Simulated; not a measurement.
# F12Ta2Ni2, r2SCAN: a self-consistent calculation at fixed positions

Program: an electronic-structure code (development build), plane waves with its own PAW datasets. The cell is a known structure type with other elements put in, at an estimated volume. It was generated, and needn't be a real material.

## Input

Lengths are in Å, energies in eV and positions fractional. Keys for the starting density, mixing and convergence are left out.

```yaml
crystal:
  lattice:
    - [4.82802186, 0.0, 0.0]
    - [0.0, 4.82802186, 0.0]
    - [0.0, 0.0, 9.28419562]
  atoms:
    - { symbol: F, position: [0.733, 0.733, 0.0] }
    - { symbol: F, position: [0.267, 0.733, 0.5] }
    - { symbol: F, position: [0.267, 0.267, 0.0] }
    - { symbol: F, position: [0.733, 0.267, 0.5] }
    - { symbol: F, position: [0.812, 0.188, 0.135] }
    - { symbol: F, position: [0.812, 0.812, 0.635] }
    - { symbol: F, position: [0.188, 0.812, 0.135] }
    - { symbol: F, position: [0.188, 0.188, 0.635] }
    - { symbol: F, position: [0.812, 0.812, 0.365] }
    - { symbol: F, position: [0.812, 0.188, 0.865] }
    - { symbol: F, position: [0.188, 0.188, 0.365] }
    - { symbol: F, position: [0.188, 0.812, 0.865] }
    - { symbol: Ta, position: [0.0, 0.0, 0.0] }
    - { symbol: Ta, position: [0.0, 0.0, 0.5] }
    - { symbol: Ni, position: [0.5, 0.5, 0.25] }
    - { symbol: Ni, position: [0.5, 0.5, 0.75] }
kpoints:
  mp_grid: { grid: [4, 4, 2], shift: [0.0, 0.0, 0.0] }
magnetization:
  spin_polarized: false
scf:
  occupations: { method: cold, width: 0.1709 }
  lower_state_search: "off"
hamiltonian:
  pseudopotentials: { kind: paw }
  xc: r2scan
basis:
  ecutwfc: 500
```

## Result

- Free energy: -41301.1782 eV per cell, -2581.3236 eV per atom (its zero depends on the PAW datasets)
- Energy extrapolated to zero smearing: -41301.1749 eV per cell
- Valence electrons: 146
- k-points at the start of the run: 12
- Spin: not polarised

Electrons near each atom are the smooth valence density's integral over a sphere (radii in Å: F 0.96, Ta 1.40, Ni 1.38). The spheres may overlap, only waves up to 11 Å⁻¹ are summed, and the values aren't ionic charges.

| Atom | Electrons |
|---|---|
| F 1 | 6.83 |
| F 2 | 6.83 |
| F 3 | 6.83 |
| F 4 | 6.83 |
| F 5 | 6.85 |
| F 6 | 6.85 |
| F 7 | 6.85 |
| F 8 | 6.85 |
| F 9 | 6.85 |
| F 10 | 6.85 |
| F 11 | 6.85 |
| F 12 | 6.85 |
| Ta 13 | 13.57 |
| Ta 14 | 13.57 |
| Ni 15 | 16.75 |
| Ni 16 | 16.75 |

Long-wave Fourier components of the smooth valence density, as its integral over the cell times exp(-iG·r), in electrons:

| h k l | d, Å | Re | Im |
|---|---|---|---|
| 0 1 0 | 4.828 | 3.69 | 0.00 |
| 1 0 0 | 4.828 | 3.69 | 0.00 |
| 0 0 2 | 4.642 | 6.01 | 0.00 |
| 1 1 0 | 3.414 | 50.1 | 0.00 |
| 1 -1 0 | 3.414 | 50.1 | 0.00 |
| 0 1 2 | 3.346 | 38.0 | 0.00 |
| 0 1 -2 | 3.346 | 38.0 | 0.00 |
| 1 0 2 | 3.346 | 38.0 | 0.00 |
| 1 0 -2 | 3.346 | 38.0 | 0.00 |
| 1 1 1 | 3.204 | 3.24 | 0.00 |
| 1 1 -1 | 3.204 | 3.24 | 0.00 |
| 1 -1 1 | 3.204 | -3.24 | 0.00 |
| 1 -1 -1 | 3.204 | -3.24 | 0.00 |
| 1 1 2 | 2.750 | -15.1 | 0.00 |

This state isn't known to be the ground state.
